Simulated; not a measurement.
# ScRu, HSE06: a self-consistent calculation at fixed positions

Program: an electronic-structure code (development build), plane waves with its own PAW datasets. The cell is a known structure type with other elements put in, then strained and with its atoms displaced. It was generated, and needn't be a real material.

## Input

Lengths are in Å, energies in eV and positions fractional. Keys for the starting density, mixing and convergence are left out.

```yaml
crystal:
  lattice:
    - [3.26907, 0.018139, -0.006492]
    - [0.018139, 3.241399, -0.009025]
    - [-0.006492, -0.009025, 3.349267]
  atoms:
    - { symbol: Sc, position: [0.485605, 0.513842, 0.522759] }
    - { symbol: Ru, position: [0.9901, 0.984151, 0.018834] }
kpoints:
  mp_grid: { grid: [4, 4, 3], shift: [0, 0, 0] }
magnetization:
  spin_polarized: false
scf:
  occupations: { method: fermi_dirac }
hamiltonian:
  pseudopotentials: { kind: paw }
  xc: hse06
basis:
  ecutwfc: 420
```

## Result

The hybrid ran on the mesh above. Its free energy and density were then corrected to a 6×6×5 mesh, by adding the change that a PBE run showed between the two meshes.

- Free energy: -8017.4267 eV per cell, -4008.7133 eV per atom (its zero depends on the PAW datasets)
- Valence electrons: 27
- k-points at the start of the run: 26
- Spin: not polarised

Electrons near each atom are the smooth valence density's integral over a sphere (radii in Å: Sc 1.40, Ru 1.40). The spheres may overlap, only waves up to 11 Å⁻¹ are summed, and the values aren't ionic charges.

| Atom | Electrons |
|---|---|
| Sc 1 | 9.62 |
| Ru 2 | 15.11 |

Long-wave Fourier components of the smooth valence density, as its integral over the cell times exp(-iG·r), in electrons:

| h k l | d, Å | Re | Im |
|---|---|---|---|
| 0 0 1 | 3.349 | 3.75 | -0.27 |
| 1 0 0 | 3.269 | 3.73 | 0.04 |
| 0 1 0 | 3.241 | 3.67 | 1.63 |
| 1 0 -1 | 2.344 | 12.0 | 2.44 |
| 0 1 -1 | 2.336 | 12.0 | 1.85 |
| 1 0 1 | 2.335 | 12.1 | -0.66 |
| 0 1 1 | 2.323 | 11.9 | -1.24 |
| 1 1 0 | 2.314 | 11.9 | 1.18 |
| 1 -1 0 | 2.289 | 11.8 | 0.57 |
| 1 1 -1 | 1.910 | 1.34 | 0.91 |
| 1 1 1 | 1.898 | 1.51 | 0.75 |
| 1 -1 1 | 1.891 | 1.41 | -0.93 |
| 1 -1 -1 | 1.889 | 1.63 | -0.75 |
| 0 0 2 | 1.675 | 6.80 | -1.80 |

This state isn't known to be the ground state.
